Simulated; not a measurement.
# B2Be6Na4, revPBE: a self-consistent calculation at fixed positions

Program: an electronic-structure code (development build), plane waves with its own PAW datasets. The cell is a known structure type with other elements put in, then strained and with its atoms displaced. It was generated, and needn't be a real material.

## Input

Lengths are in Å, energies in eV and positions fractional. Keys for the starting density, mixing and convergence are left out.

```yaml
crystal:
  lattice:
    - [0.006691, 5.836418, 0.001806]
    - [5.067555, -2.912413, 0.008086]
    - [-0.008291, -0.001443, -4.67368]
  atoms:
    - { symbol: B, position: [0.172314, 0.990478, 0.436091] }
    - { symbol: B, position: [0.860537, 0.015673, 0.936798] }
    - { symbol: Be, position: [0.422818, 0.278559, 0.496683] }
    - { symbol: Be, position: [0.577447, 0.762897, 0.998309] }
    - { symbol: Be, position: [0.17687, 0.748105, 0.498957] }
    - { symbol: Be, position: [0.855232, 0.2592, 0.982792] }
    - { symbol: Na, position: [0.513936, 0.353847, 0.029022] }
    - { symbol: Na, position: [0.502888, 0.662166, 0.499952] }
    - { symbol: Na, position: [0.170249, 0.660042, 0.971365] }
    - { symbol: Na, position: [0.837723, 0.361958, 0.50104] }
    - { symbol: Be, position: [0.082508, 0.979796, 0.087719] }
    - { symbol: Be, position: [0.91799, 0.988869, 0.600487] }
kpoints:
  mp_grid: { grid: [4, 4, 4], shift: [0.0, 0.5, 0.0] }
magnetization:
  spin_polarized: false
scf:
  occupations: { method: cold, width: 0.0377 }
  lower_state_search: "off"
hamiltonian:
  pseudopotentials: { kind: paw }
  xc: revpbe
basis:
  ecutwfc: 420
```

## Result

- Free energy: -6805.0760 eV per cell, -567.0897 eV per atom (its zero depends on the PAW datasets)
- Energy extrapolated to zero smearing: -6805.0762 eV per cell
- Valence electrons: 54
- k-points at the start of the run: 32
- Spin: not polarised

Electrons near each atom are the smooth valence density's integral over a sphere (radii in Å: B 1.15, Be 1.31, Na 1.40). The spheres may overlap, only waves up to 11 Å⁻¹ are summed, and the values aren't ionic charges.

| Atom | Electrons |
|---|---|
| B 1 | 3.59 |
| B 2 | 3.71 |
| Be 3 | 2.26 |
| Be 4 | 2.27 |
| Be 5 | 2.52 |
| Be 6 | 2.50 |
| Na 7 | 8.76 |
| Na 8 | 8.86 |
| Na 9 | 8.85 |
| Na 10 | 8.76 |
| Be 11 | 2.61 |
| Be 12 | 2.58 |

Long-wave Fourier components of the smooth valence density, as its integral over the cell times exp(-iG·r), in electrons:

| h k l | d, Å | Re | Im |
|---|---|---|---|
| 0 1 0 | 5.071 | -11.0 | 1.24 |
| 1 0 0 | 5.064 | -3.67 | 0.20 |
| 1 -1 0 | 5.054 | -3.43 | -0.78 |
| 0 0 1 | 4.674 | -0.18 | 0.22 |
| 0 1 -1 | 3.443 | 2.33 | -0.69 |
| 1 0 -1 | 3.438 | 0.93 | -9.08 |
| 1 -1 1 | 3.433 | -2.87 | -7.28 |
| 0 1 1 | 3.431 | -1.29 | -0.46 |
| 1 0 1 | 3.430 | -0.41 | -4.82 |
| 1 -1 -1 | 3.429 | 3.13 | -3.60 |
| 1 1 0 | 2.928 | 16.3 | -1.51 |
| 1 -2 0 | 2.922 | 16.3 | 1.26 |
| 2 -1 0 | 2.918 | -14.5 | 0.57 |
| 0 2 0 | 2.535 | -6.01 | 1.12 |

This state isn't known to be the ground state.
